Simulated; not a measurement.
# S3, PBE: a self-consistent calculation at fixed positions

Program: an electronic-structure code (development build), plane waves with its own PAW datasets. The cell is a crystal's, with a point defect. It was generated, and needn't be a real material.

## Input

Lengths are in Å, energies in eV and positions fractional. Keys for the starting density, mixing and convergence are left out.

```yaml
crystal:
  lattice:
    - [0.001877, 3.267964, 3.278502]
    - [3.254486, 0.007668, 3.272711]
    - [3.25714, 3.264827, 0.005014]
  atoms:
    - { symbol: S, position: [0.504157, 0.499874, 0.450623] }
    - { symbol: S, position: [0.263376, 0.269986, 0.222223] }
    - { symbol: S, position: [0.765098, 0.70745, 0.758468] }
kpoints:
  mp_grid: { grid: [5, 5, 5], shift: [0.5, 0.5, 0.5] }
magnetization:
  spin_polarized: false
scf:
  occupations: { method: fermi_dirac }
  lower_state_search: "off"
hamiltonian:
  pseudopotentials: { kind: paw }
  xc: pbe
basis:
  ecutwfc: 420
```

## Result

- Free energy: -2702.5531 eV per cell, -900.8510 eV per atom (its zero depends on the PAW datasets)
- Energy extrapolated to zero smearing: -2702.5110 eV per cell
- Valence electrons: 18
- k-points at the start of the run: 63
- Spin: not polarised

Electrons near each atom are the smooth valence density's integral over a sphere (radii in Å: S 1.32). The spheres may overlap, only waves up to 11 Å⁻¹ are summed, and the values aren't ionic charges.

| Atom | Electrons |
|---|---|
| S 1 | 4.80 |
| S 2 | 4.86 |
| S 3 | 4.87 |

Long-wave Fourier components of the smooth valence density, as its integral over the cell times exp(-iG·r), in electrons:

| h k l | d, Å | Re | Im |
|---|---|---|---|
| 1 1 1 | 3.774 | -2.71 | -0.89 |
| 1 0 0 | 3.771 | -3.33 | 0.10 |
| 0 0 1 | 3.766 | -2.43 | -0.94 |
| 0 1 0 | 3.762 | -4.69 | -0.11 |
| 1 1 0 | 3.273 | -2.85 | 0.04 |
| 1 0 1 | 3.263 | -3.01 | 0.97 |
| 0 1 1 | 3.255 | -3.00 | 0.13 |
| 2 1 1 | 2.314 | 4.02 | 0.21 |
| 1 0 -1 | 2.308 | 3.93 | -0.84 |
| 1 2 1 | 2.308 | 3.80 | 0.64 |
| 0 1 -1 | 2.307 | 3.78 | -0.36 |
| 1 1 2 | 2.306 | 3.82 | 1.03 |
| 1 -1 0 | 2.303 | 3.80 | -0.44 |
| 2 2 1 | 1.974 | -1.06 | -0.23 |

This state isn't known to be the ground state.
